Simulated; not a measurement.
# Re6C4, a composed functional: a self-consistent calculation at fixed positions

Program: an electronic-structure code (development build), plane waves with its own PAW datasets. The cell is a known structure type with other elements put in, at an estimated volume. It was generated, and needn't be a real material.

## Input

Lengths are in Å, energies in eV and positions fractional. Keys for the starting density, mixing and convergence are left out.

```yaml
crystal:
  lattice:
    - [5.169588, 0.0, 0.0]
    - [0.0, 5.169588, 0.0]
    - [0.0, 0.0, 5.169588]
  atoms:
    - { symbol: Re, position: [0.0, 0.5, 0.5] }
    - { symbol: Re, position: [0.0, 0.5, 0.0] }
    - { symbol: Re, position: [0.5, 0.0, 0.5] }
    - { symbol: Re, position: [0.0, 0.0, 0.5] }
    - { symbol: Re, position: [0.5, 0.0, 0.0] }
    - { symbol: Re, position: [0.5, 0.5, 0.0] }
    - { symbol: C, position: [0.25, 0.25, 0.25] }
    - { symbol: C, position: [0.25, 0.75, 0.75] }
    - { symbol: C, position: [0.75, 0.75, 0.25] }
    - { symbol: C, position: [0.75, 0.25, 0.75] }
kpoints:
  mp_grid: { grid: [4, 4, 4], shift: [0.5, 0.5, 0.5] }
magnetization:
  spin_polarized: false
scf:
  occupations: { method: fermi_dirac, width: 0.0103 }
  lower_state_search: "off"
hamiltonian:
  pseudopotentials: { kind: paw }
  xc: { exchange: rpw86, correlation: pbe }
basis:
  ecutwfc: 420
```

## Result

- Free energy: -66660.6312 eV per cell, -6666.0631 eV per atom (its zero depends on the PAW datasets)
- Energy extrapolated to zero smearing: -66660.6286 eV per cell
- Valence electrons: 106
- k-points at the start of the run: 4
- Spin: not polarised

Electrons near each atom are the smooth valence density's integral over a sphere (radii in Å: Re 1.40, C 1.06). The spheres may overlap, only waves up to 11 Å⁻¹ are summed, and the values aren't ionic charges.

| Atom | Electrons |
|---|---|
| Re 1 | 13.97 |
| Re 2 | 13.97 |
| Re 3 | 13.97 |
| Re 4 | 13.97 |
| Re 5 | 13.97 |
| Re 6 | 13.97 |
| C 7 | 3.89 |
| C 8 | 3.89 |
| C 9 | 3.89 |
| C 10 | 3.89 |

Long-wave Fourier components of the smooth valence density, as its integral over the cell times exp(-iG·r), in electrons:

| h k l | d, Å | Re | Im |
|---|---|---|---|
| 0 1 1 | 3.655 | -19.6 | 0.00 |
| 0 1 -1 | 3.655 | -19.6 | 0.00 |
| 1 0 1 | 3.655 | -19.6 | 0.00 |
| 1 0 -1 | 3.655 | -19.6 | 0.00 |
| 1 1 0 | 3.655 | -19.6 | 0.00 |
| 1 -1 0 | 3.655 | -19.6 | 0.00 |
| 1 1 1 | 2.985 | 0.00 | 9.31 |
| 1 1 -1 | 2.985 | 0.00 | -9.31 |
| 1 -1 1 | 2.985 | 0.00 | -9.31 |
| 1 -1 -1 | 2.985 | 0.00 | 9.31 |
| 0 0 2 | 2.585 | 33.5 | 0.00 |
| 0 2 0 | 2.585 | 33.5 | 0.00 |
| 2 0 0 | 2.585 | 33.5 | 0.00 |
| 1 1 2 | 2.111 | -9.87 | 0.00 |

This state isn't known to be the ground state.
